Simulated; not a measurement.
# O4I2Bi2Sr2, r2SCAN: a self-consistent calculation at fixed positions

Program: an electronic-structure code (development build), plane waves with its own PAW datasets. The cell is a known structure type with other elements put in, then strained and with its atoms displaced. It was generated, and needn't be a real material.

## Input

Lengths are in Å, energies in eV and positions fractional. Keys for the starting density, mixing and convergence are left out.

```yaml
crystal:
  lattice:
    - [5.850942, 0.024377, -0.002625]
    - [2.897218, -6.93276, -0.057906]
    - [0.002526, -0.046988, -5.734621]
  atoms:
    - { symbol: O, position: [0.255634, 0.96655, 0.994309] }
    - { symbol: O, position: [0.750027, 0.978934, 0.529232] }
    - { symbol: O, position: [0.765494, 0.982517, 0.989481] }
    - { symbol: O, position: [0.244679, 0.992439, 0.489071] }
    - { symbol: I, position: [0.761255, 0.501322, 0.732824] }
    - { symbol: I, position: [0.237553, 0.498268, 0.226248] }
    - { symbol: Bi, position: [0.075744, 0.870394, 0.757279] }
    - { symbol: Bi, position: [0.932167, 0.129184, 0.251651] }
    - { symbol: Sr, position: [0.433925, 0.194848, 0.750018] }
    - { symbol: Sr, position: [0.596565, 0.794407, 0.265698] }
kpoints:
  mp_grid: { grid: [4, 3, 3], shift: [0.5, 0.5, 0.0] }
magnetization:
  spin_polarized: false
scf:
  occupations: { method: gaussian, width: 0.1018 }
  lower_state_search: "off"
hamiltonian:
  pseudopotentials: { kind: paw }
  xc: r2scan
basis:
  ecutwfc: 500
```

## Result

- Free energy: -49271.3355 eV per cell, -4927.1335 eV per atom (its zero depends on the PAW datasets)
- Energy extrapolated to zero smearing: -49271.3355 eV per cell
- Valence electrons: 108
- k-points at the start of the run: 18
- Spin: not polarised

Electrons near each atom are the smooth valence density's integral over a sphere (radii in Å: O 0.95, I 1.40, Bi 1.40, Sr 1.40). The spheres may overlap, only waves up to 11 Å⁻¹ are summed, and the values aren't ionic charges.

| Atom | Electrons |
|---|---|
| O 1 | 5.73 |
| O 2 | 5.69 |
| O 3 | 5.70 |
| O 4 | 5.71 |
| I 5 | 15.15 |
| I 6 | 15.15 |
| Bi 7 | 12.99 |
| Bi 8 | 12.65 |
| Sr 9 | 8.07 |
| Sr 10 | 8.07 |

Long-wave Fourier components of the smooth valence density, as its integral over the cell times exp(-iG·r), in electrons:

| h k l | d, Å | Re | Im |
|---|---|---|---|
| 0 1 0 | 6.944 | 15.2 | 3.13 |
| 0 0 1 | 5.734 | 0.34 | 1.38 |
| 1 0 0 | 5.408 | 10.9 | 0.68 |
| 1 1 0 | 5.376 | 9.27 | 0.28 |
| 0 1 1 | 4.457 | -3.95 | 2.00 |
| 0 1 -1 | 4.386 | 2.98 | -0.95 |
| 1 0 -1 | 3.945 | 12.4 | -2.88 |
| 1 1 1 | 3.936 | 9.57 | 4.56 |
| 1 0 1 | 3.924 | -10.4 | -4.56 |
| 1 1 -1 | 3.908 | -5.88 | 3.20 |
| 1 -1 0 | 3.645 | 6.46 | -0.44 |
| 1 2 0 | 3.616 | 14.4 | -0.01 |
| 0 2 0 | 3.472 | 31.9 | 4.37 |
| 1 -1 -1 | 3.093 | -45.0 | 3.43 |

This state isn't known to be the ground state.
